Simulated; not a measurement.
# Ni2F6, a composed functional: a self-consistent calculation at fixed positions

Program: an electronic-structure code (development build), plane waves with its own PAW datasets. The cell is a known structure type with other elements put in, at an estimated volume. It was generated, and needn't be a real material.

## Input

Lengths are in Å, energies in eV and positions fractional. Keys for the starting density, mixing and convergence are left out.

```yaml
crystal:
  lattice:
    - [2.254306, -1.597904, -4.057808]
    - [0.0, 2.763191, -4.057808]
    - [3.091249, 1.597904, 4.057808]
  atoms:
    - { symbol: Ni, position: [0.0, 0.0, 0.0], spin: 2.0 }
    - { symbol: Ni, position: [0.5, 0.5, 0.5], spin: 2.0 }
    - { symbol: F, position: [0.9, 0.6, 0.75] }
    - { symbol: F, position: [0.25, 0.9, 0.75] }
    - { symbol: F, position: [0.6, 0.25, 0.75] }
    - { symbol: F, position: [0.1, 0.4, 0.25] }
    - { symbol: F, position: [0.75, 0.1, 0.25] }
    - { symbol: F, position: [0.4, 0.75, 0.25] }
kpoints:
  mp_grid: { grid: [5, 5, 4], shift: [0.0, 0.0, 0.5] }
magnetization:
  spin_polarized: true
scf:
  occupations: { method: fermi_dirac, width: 0.0532 }
hamiltonian:
  pseudopotentials: { kind: paw }
  xc: { exchange: r2scan, correlation: pbe }
basis:
  ecutwfc: 500
```

## Result

- Free energy: -16545.3934 eV per cell, -2068.1742 eV per atom (its zero depends on the PAW datasets)
- Energy extrapolated to zero smearing: -16545.3873 eV per cell
- Valence electrons: 78
- k-points at the start of the run: 30
- Spin: collinear
- Total spin moment of the cell: about 2.0 μB

Electrons near each atom are the smooth valence density's integral over a sphere (radii in Å: Ni 1.38, F 0.96). The spheres may overlap, only waves up to 11 Å⁻¹ are summed, and the values aren't ionic charges. The spin moments are the program's own, from other spheres that don't overlap.

| Atom | Electrons | Spin moment, μB |
|---|---|---|
| Ni 1 | 17.72 | 1.04 |
| Ni 2 | 17.72 | 1.04 |
| F 3 | 6.68 | -0.03 |
| F 4 | 6.68 | -0.03 |
| F 5 | 6.68 | -0.03 |
| F 6 | 6.68 | -0.03 |
| F 7 | 6.68 | -0.03 |
| F 8 | 6.68 | -0.03 |

Long-wave Fourier components of the smooth valence density, as its integral over the cell times exp(-iG·r), in electrons:

| h k l | d, Å | Re | Im |
|---|---|---|---|
| 0 1 -1 | 3.605 | 30.5 | 0.00 |
| 1 0 -1 | 3.605 | 30.5 | 0.00 |
| 1 1 0 | 3.605 | 30.5 | 0.00 |
| 0 1 1 | 2.655 | 23.1 | 0.00 |
| 1 0 1 | 2.655 | 23.1 | 0.00 |
| 1 1 -2 | 2.655 | 23.1 | 0.00 |
| 1 2 -1 | 2.455 | 9.75 | 0.00 |
| 1 -1 0 | 2.455 | 9.75 | 0.00 |
| 2 1 -1 | 2.455 | 9.75 | 0.00 |
| 0 0 2 | 2.266 | -4.10 | 0.00 |
| 1 2 0 | 2.158 | 22.1 | 0.00 |
| 1 -1 1 | 2.158 | 22.1 | 0.00 |
| 1 -1 -1 | 2.158 | -22.1 | 0.00 |
| 1 2 -2 | 2.158 | -22.1 | 0.00 |

This state isn't known to be the ground state.
